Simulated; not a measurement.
# FeP6Rb2K, a composed functional: a self-consistent calculation at fixed positions

Program: an electronic-structure code (development build), plane waves with its own PAW datasets. The cell is a known structure type with other elements put in, at an estimated volume. It was generated, and needn't be a real material.

## Input

Lengths are in Å, energies in eV and positions fractional. Keys for the starting density, mixing and convergence are left out.

```yaml
crystal:
  lattice:
    - [0.0, 4.749853, 4.749853]
    - [4.749853, 0.0, 4.749853]
    - [4.749853, 4.749853, 0.0]
  atoms:
    - { symbol: Fe, position: [0.0, 0.0, 0.0] }
    - { symbol: P, position: [0.7843, 0.2157, 0.2157] }
    - { symbol: P, position: [0.2157, 0.7843, 0.2157] }
    - { symbol: P, position: [0.2157, 0.7843, 0.7843] }
    - { symbol: P, position: [0.7843, 0.2157, 0.7843] }
    - { symbol: P, position: [0.2157, 0.2157, 0.7843] }
    - { symbol: P, position: [0.7843, 0.7843, 0.2157] }
    - { symbol: Rb, position: [0.25, 0.25, 0.25] }
    - { symbol: Rb, position: [0.75, 0.75, 0.75] }
    - { symbol: K, position: [0.5, 0.5, 0.5] }
kpoints:
  mp_grid: { grid: [4, 4, 4], shift: [0.0, 0.0, 0.0] }
magnetization:
  spin_polarized: false
scf:
  occupations: { method: fermi_dirac }
  lower_state_search: "off"
hamiltonian:
  pseudopotentials: { kind: paw }
  xc: { exchange: { pbe: 0.32, rpbe: 0.68 }, correlation: lda }
basis:
  ecutwfc: 420
```

## Result

- Free energy: -17333.8049 eV per cell, -1733.3805 eV per atom (its zero depends on the PAW datasets)
- Energy extrapolated to zero smearing: -17333.6697 eV per cell
- Valence electrons: 73
- k-points at the start of the run: 8
- Spin: not polarised

Electrons near each atom are the smooth valence density's integral over a sphere (radii in Å: Fe 1.40, P 1.39, Rb 1.40, K 1.40). The spheres may overlap, only waves up to 11 Å⁻¹ are summed, and the values aren't ionic charges.

| Atom | Electrons |
|---|---|
| Fe 1 | 17.86 |
| P 2 | 4.56 |
| P 3 | 4.56 |
| P 4 | 4.56 |
| P 5 | 4.56 |
| P 6 | 4.56 |
| P 7 | 4.56 |
| Rb 8 | 7.53 |
| Rb 9 | 7.53 |
| K 10 | 8.20 |

Long-wave Fourier components of the smooth valence density, as its integral over the cell times exp(-iG·r), in electrons:

| h k l | d, Å | Re | Im |
|---|---|---|---|
| 0 0 1 | 5.485 | 11.7 | 0.00 |
| 0 1 0 | 5.485 | 11.7 | 0.00 |
| 1 0 0 | 5.485 | 11.7 | 0.00 |
| 1 1 1 | 5.485 | 11.7 | 0.00 |
| 0 1 1 | 4.750 | 15.4 | 0.00 |
| 1 0 1 | 4.750 | 15.4 | 0.00 |
| 1 1 0 | 4.750 | 15.4 | 0.00 |
| 0 1 -1 | 3.359 | 23.7 | 0.00 |
| 1 0 -1 | 3.359 | 23.7 | 0.00 |
| 1 1 2 | 3.359 | 23.7 | 0.00 |
| 1 2 1 | 3.359 | 23.7 | 0.00 |
| 1 -1 0 | 3.359 | 23.7 | 0.00 |
| 2 1 1 | 3.359 | 23.7 | 0.00 |
| 0 1 2 | 2.864 | 5.87 | 0.00 |

This state isn't known to be the ground state.
